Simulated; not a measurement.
# Cl6Al2, r2SCAN: a self-consistent calculation at fixed positions

Program: an electronic-structure code (development build), plane waves with its own PAW datasets. The cell is strained, with displaced atoms. It was generated, and needn't be a real material.

## Input

Lengths are in Å, energies in eV and positions fractional. Keys for the starting density, mixing and convergence are left out.

```yaml
crystal:
  lattice:
    - [3.015571, 4.977001, 0.007581]
    - [3.123891, -5.039596, -0.028996]
    - [2.019872, -0.041246, -5.566829]
  atoms:
    - { symbol: Cl, position: [0.429995, 0.085428, 0.21591] }
    - { symbol: Cl, position: [0.898588, 0.576364, 0.741103] }
    - { symbol: Cl, position: [0.579295, 0.924382, 0.798982] }
    - { symbol: Cl, position: [0.06362, 0.419705, 0.22014] }
    - { symbol: Cl, position: [0.178498, 0.17665, 0.735178] }
    - { symbol: Cl, position: [0.806391, 0.776582, 0.236735] }
    - { symbol: Al, position: [0.151563, 0.849182, 0.013937] }
    - { symbol: Al, position: [0.828238, 0.168226, 0.989735] }
kpoints:
  mp_grid: { grid: [4, 4, 3], shift: [0.0, 0.0, 0.0] }
magnetization:
  spin_polarized: false
scf:
  occupations: { method: fermi_dirac }
  lower_state_search: "off"
hamiltonian:
  pseudopotentials: { kind: paw }
  xc: r2scan
basis:
  ecutwfc: 500
```

## Result

- Free energy: -7595.0663 eV per cell, -949.3833 eV per atom (its zero depends on the PAW datasets)
- Energy extrapolated to zero smearing: -7595.0663 eV per cell
- Valence electrons: 48
- k-points at the start of the run: 26
- Spin: not polarised

Electrons near each atom are the smooth valence density's integral over a sphere (radii in Å: Cl 1.28, Al 1.40). The spheres may overlap, only waves up to 11 Å⁻¹ are summed, and the values aren't ionic charges.

| Atom | Electrons |
|---|---|
| Cl 1 | 6.35 |
| Cl 2 | 6.26 |
| Cl 3 | 6.36 |
| Cl 4 | 6.30 |
| Cl 5 | 6.35 |
| Cl 6 | 6.41 |
| Al 7 | 2.70 |
| Al 8 | 2.50 |

Long-wave Fourier components of the smooth valence density, as the integral over the cell of the density times exp(-iG·r), in electrons:

| h k l | d, Å | Re | Im |
|---|---|---|---|
| 0 0 1 | 5.560 | 7.02 | 0.01 |
| 0 1 0 | 5.033 | 4.76 | 0.01 |
| 1 -1 0 | 5.007 | -2.36 | -1.92 |
| 1 0 0 | 4.958 | 5.44 | 1.76 |
| 0 1 1 | 4.468 | 3.04 | 1.59 |
| 1 0 1 | 4.394 | -0.86 | 0.80 |
| 1 -1 -1 | 3.734 | -1.80 | 0.18 |
| 1 -1 1 | 3.707 | -2.90 | 1.90 |
| 0 1 -1 | 3.269 | 1.71 | -0.69 |
| 1 0 -1 | 3.257 | -0.60 | 0.40 |
| 1 1 1 | 3.018 | 3.33 | 1.40 |
| 1 -2 0 | 2.910 | 0.67 | -0.51 |
| 1 1 0 | 2.882 | -17.3 | -1.34 |
| 2 -1 0 | 2.867 | 3.15 | -0.47 |

This state isn't known to be the ground state.
